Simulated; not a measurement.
# S4As4Ni4, r2SCAN: a self-consistent calculation at fixed positions

Program: an electronic-structure code (development build), plane waves with its own PAW datasets. The cell matches entry 1529673 of the Crystallography Open Database, at 1.046 times its volume per atom.

## Input

Lengths are in Å, energies in eV and positions fractional. Keys for the starting density, mixing and convergence are left out.

```yaml
crystal:
  lattice:
    - [5.76607871, 0.0, 0.0]
    - [0.0, 5.76607871, 0.0]
    - [0.0, 0.0, 5.76607871]
  atoms:
    - { symbol: S, position: [0.645, 0.645, 0.645] }
    - { symbol: S, position: [0.855, 0.355, 0.145] }
    - { symbol: S, position: [0.145, 0.855, 0.355] }
    - { symbol: S, position: [0.355, 0.145, 0.855] }
    - { symbol: As, position: [0.41, 0.41, 0.41] }
    - { symbol: As, position: [0.09, 0.59, 0.91] }
    - { symbol: As, position: [0.91, 0.09, 0.59] }
    - { symbol: As, position: [0.59, 0.91, 0.09] }
    - { symbol: Ni, position: [0.0, 0.0, 0.0] }
    - { symbol: Ni, position: [0.5, 0.0, 0.5] }
    - { symbol: Ni, position: [0.5, 0.5, 0.0] }
    - { symbol: Ni, position: [0.0, 0.5, 0.5] }
kpoints:
  mp_grid: { grid: [3, 3, 3], shift: [0.0, 0.0, 0.0] }
magnetization:
  spin_polarized: false
scf:
  occupations: { method: fermi_dirac }
  lower_state_search: "off"
hamiltonian:
  pseudopotentials: { kind: paw }
  xc: r2scan
basis:
  ecutwfc: 500
```

## Result

- Free energy: -46465.6039 eV per cell, -3872.1337 eV per atom (its zero depends on the PAW datasets)
- Energy extrapolated to zero smearing: -46465.4721 eV per cell
- Valence electrons: 156
- k-points at the start of the run: 4
- Spin: not polarised

Electrons near each atom are the smooth valence density's integral over a sphere (radii in Å: S 1.32, As 1.40, Ni 1.38). The spheres may overlap, only waves up to 11 Å⁻¹ are summed, and the values aren't ionic charges.

| Atom | Electrons |
|---|---|
| S 1 | 5.42 |
| S 2 | 5.42 |
| S 3 | 5.42 |
| S 4 | 5.42 |
| As 5 | 14.04 |
| As 6 | 14.04 |
| As 7 | 14.04 |
| As 8 | 14.04 |
| Ni 9 | 17.80 |
| Ni 10 | 17.80 |
| Ni 11 | 17.80 |
| Ni 12 | 17.80 |

Long-wave Fourier components of the smooth valence density, as its integral over the cell times exp(-iG·r), in electrons:

| h k l | d, Å | Re | Im |
|---|---|---|---|
| 0 1 1 | 4.077 | 0.00 | 14.0 |
| 0 1 -1 | 4.077 | 0.00 | 14.0 |
| 1 0 1 | 4.077 | 0.00 | 14.0 |
| 1 0 -1 | 4.077 | 0.00 | -14.0 |
| 1 1 0 | 4.077 | 0.00 | 14.0 |
| 1 -1 0 | 4.077 | 0.00 | 14.0 |
| 1 1 1 | 3.329 | 28.7 | 0.62 |
| 1 1 -1 | 3.329 | 28.7 | -0.62 |
| 1 -1 1 | 3.329 | 28.7 | -0.62 |
| 1 -1 -1 | 3.329 | 28.7 | 0.62 |
| 0 0 2 | 2.883 | 67.6 | 0.00 |
| 0 2 0 | 2.883 | 67.6 | 0.00 |
| 2 0 0 | 2.883 | 67.6 | 0.00 |
| 0 1 2 | 2.579 | 0.00 | -22.8 |

This state isn't known to be the ground state.
